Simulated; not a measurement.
# Ti8O16, PBE +U: a self-consistent calculation at fixed positions

Program: an electronic-structure code (development build), plane waves with its own PAW datasets. The cell is a crystal's, with a point defect. It was generated, and needn't be a real material.

## Input

Lengths are in Å, energies in eV and positions fractional. Keys for the starting density, mixing and convergence are left out.

```yaml
crystal:
  lattice:
    - [4.60073578, 4.60073578, 0.0]
    - [-4.60073578, 4.60073578, 0.0]
    - [0.0, 0.0, 5.93494915]
  atoms:
    - { symbol: Ti, position: [0.0, 0.006073369, 0.007746645] }
    - { symbol: Ti, position: [0.0, 0.006073369, 0.492253355] }
    - { symbol: Ti, position: [0.5, 0.5, 0.0] }
    - { symbol: Ti, position: [0.5, 0.5, 0.5] }
    - { symbol: Ti, position: [0.5, 0.0, 0.25] }
    - { symbol: Ti, position: [0.5, 0.0, 0.75] }
    - { symbol: Ti, position: [0.0, 0.5, 0.25] }
    - { symbol: Ti, position: [0.0, 0.490682406, 0.75] }
    - { symbol: O, position: [0.304, 0.0, 0.0] }
    - { symbol: O, position: [0.304, 0.0, 0.5] }
    - { symbol: O, position: [0.804, 0.5, 0.0] }
    - { symbol: O, position: [0.804, 0.5, 0.5] }
    - { symbol: O, position: [0.696, 0.0, 0.0] }
    - { symbol: O, position: [0.696, 0.0, 0.5] }
    - { symbol: O, position: [0.196, 0.5, 0.0] }
    - { symbol: O, position: [0.196, 0.5, 0.5] }
    - { symbol: O, position: [0.5, 0.696, 0.25] }
    - { symbol: O, position: [0.5, 0.696, 0.75] }
    - { symbol: O, position: [0.0, 0.196, 0.25] }
    - { symbol: O, position: [0.0, 0.196, 0.75] }
    - { symbol: O, position: [0.5, 0.304, 0.25] }
    - { symbol: O, position: [0.5, 0.304, 0.75] }
    - { symbol: O, position: [0.0, 0.804, 0.25] }
    - { symbol: O, position: [0.0, 0.804, 0.75], spin: 1.0 }
kpoints:
  mp_grid: { grid: [3, 3, 3], shift: [0.0, 0.0, 0.5] }
magnetization:
  spin_polarized: true
scf:
  occupations: { method: fermi_dirac }
hamiltonian:
  pseudopotentials: { kind: paw }
  xc: pbe
  hubbard:
    projectors: all-electron-ortho-atomic
    sites: [{ species: O, l: p, u_eff: 7.4 }]
basis:
  ecutwfc: 420
total_charge: 1
```

## Result

- Free energy: -29067.3845 eV per cell, -1211.1410 eV per atom (its zero depends on the PAW datasets)
- Energy extrapolated to zero smearing: -29067.3844 eV per cell
- Valence electrons: 191
- k-points at the start of the run: 8
- Spin: collinear
- Total spin moment of the cell: about 1.0 μB

Electrons near each atom are the smooth valence density's integral over a sphere (radii in Å: Ti 1.40, O 0.95). The spheres may overlap, only waves up to 11 Å⁻¹ are summed, and the values aren't ionic charges. The spin moments are the program's own, from other spheres that don't overlap.

| Atom | Electrons | Spin moment, μB |
|---|---|---|
| Ti 1 | 11.71 | -0.01 |
| Ti 2 | 11.71 | -0.01 |
| Ti 3 | 11.68 | 0.00 |
| Ti 4 | 11.68 | 0.00 |
| Ti 5 | 11.67 | 0.00 |
| Ti 6 | 11.68 | 0.00 |
| Ti 7 | 11.67 | 0.00 |
| Ti 8 | 11.71 | -0.02 |
| O 9 | 5.84 | 0.02 |
| O 10 | 5.84 | 0.02 |
| O 11 | 5.84 | 0.01 |
| O 12 | 5.84 | 0.01 |
| O 13 | 5.84 | 0.02 |
| O 14 | 5.84 | 0.02 |
| O 15 | 5.84 | 0.01 |
| O 16 | 5.84 | 0.01 |
| O 17 | 5.84 | 0.00 |
| O 18 | 5.85 | 0.00 |
| O 19 | 5.87 | 0.00 |
| O 20 | 5.85 | 0.00 |
| O 21 | 5.84 | 0.01 |
| O 22 | 5.84 | 0.00 |
| O 23 | 5.84 | 0.00 |
| O 24 | 5.58 | 0.80 |

Long-wave Fourier components of the smooth valence density, as its integral over the cell times exp(-iG·r), in electrons:

| h k l | d, Å | Re | Im |
|---|---|---|---|
| 0 1 0 | 6.506 | -0.12 | -1.54 |
| 1 0 0 | 6.506 | -0.26 | 0.00 |
| 0 0 1 | 5.935 | 0.00 | -1.17 |
| 1 1 0 | 4.601 | -0.08 | -1.41 |
| 1 -1 0 | 4.601 | -0.08 | 1.41 |
| 0 1 1 | 4.385 | 0.79 | -0.95 |
| 0 1 -1 | 4.385 | -0.79 | 0.95 |
| 1 0 1 | 4.385 | 0.00 | -1.07 |
| 1 0 -1 | 4.385 | 0.00 | 1.07 |
| 1 1 1 | 3.636 | 0.69 | -0.87 |
| 1 1 -1 | 3.636 | -0.69 | 0.87 |
| 1 -1 1 | 3.636 | -0.69 | -0.87 |
| 1 -1 -1 | 3.636 | 0.69 | 0.87 |
| 0 2 0 | 3.253 | 67.8 | -0.45 |

This state isn't known to be the ground state.
